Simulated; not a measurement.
# GaHAsCa, r2SCAN: a self-consistent calculation at fixed positions

Program: an electronic-structure code (development build), plane waves with its own PAW datasets. The cell is a known structure type with other elements put in, then strained and with its atoms displaced. It was generated, and needn't be a real material.

## Input

Lengths are in Å, energies in eV and positions fractional. Keys for the starting density, mixing and convergence are left out.

```yaml
crystal:
  lattice:
    - [2.183137, 3.601541, -0.076528]
    - [-2.013946, 3.503858, -0.04997]
    - [-0.030708, -0.084445, 4.764036]
  atoms:
    - { symbol: Ga, position: [0.652333, 0.715508, 0.583574] }
    - { symbol: H, position: [0.653575, 0.699233, 0.898472] }
    - { symbol: As, position: [0.38371, 0.338756, 0.445228] }
    - { symbol: Ca, position: [0.030114, 0.952633, 0.029765] }
kpoints:
  mp_grid: { grid: [5, 5, 4], shift: [0.0, 0.5, 0.5] }
magnetization:
  spin_polarized: false
scf:
  occupations: { method: cold, width: 0.2145 }
  lower_state_search: "off"
hamiltonian:
  pseudopotentials: { kind: paw }
  xc: r2scan
basis:
  ecutwfc: 500
```

## Result

- Free energy: -10493.8266 eV per cell, -2623.4566 eV per atom (its zero depends on the PAW datasets)
- Energy extrapolated to zero smearing: -10493.8256 eV per cell
- Valence electrons: 39
- k-points at the start of the run: 50
- Spin: not polarised

Electrons near each atom are the smooth valence density's integral over a sphere (radii in Å: Ga 1.40, H 0.66, As 1.40, Ca 1.40). The spheres may overlap, only waves up to 11 Å⁻¹ are summed, and the values aren't ionic charges.

| Atom | Electrons |
|---|---|
| Ga 1 | 12.51 |
| H 2 | 0.75 |
| As 3 | 14.27 |
| Ca 4 | 8.40 |

Long-wave Fourier components of the smooth valence density, as its integral over the cell times exp(-iG·r), in electrons:

| h k l | d, Å | Re | Im |
|---|---|---|---|
| 0 0 1 | 4.761 | -13.4 | 0.34 |
| 1 0 0 | 3.686 | -8.32 | 0.06 |
| 1 1 0 | 3.548 | -2.81 | 3.82 |
| 0 1 0 | 3.538 | -2.26 | 2.78 |
| 1 0 -1 | 2.956 | 22.9 | 0.67 |
| 1 1 -1 | 2.894 | 4.70 | 0.38 |
| 1 0 1 | 2.876 | 9.75 | -2.00 |
| 0 1 -1 | 2.851 | 18.6 | 2.67 |
| 0 1 1 | 2.830 | 4.09 | 2.13 |
| 1 1 1 | 2.798 | 18.3 | -6.82 |
| 0 0 2 | 2.381 | 14.7 | -2.59 |
| 2 1 0 | 2.103 | 17.5 | -5.92 |
| 1 -1 0 | 2.097 | 17.8 | -0.96 |
| 1 0 -2 | 2.026 | -10.2 | 0.10 |

This state isn't known to be the ground state.
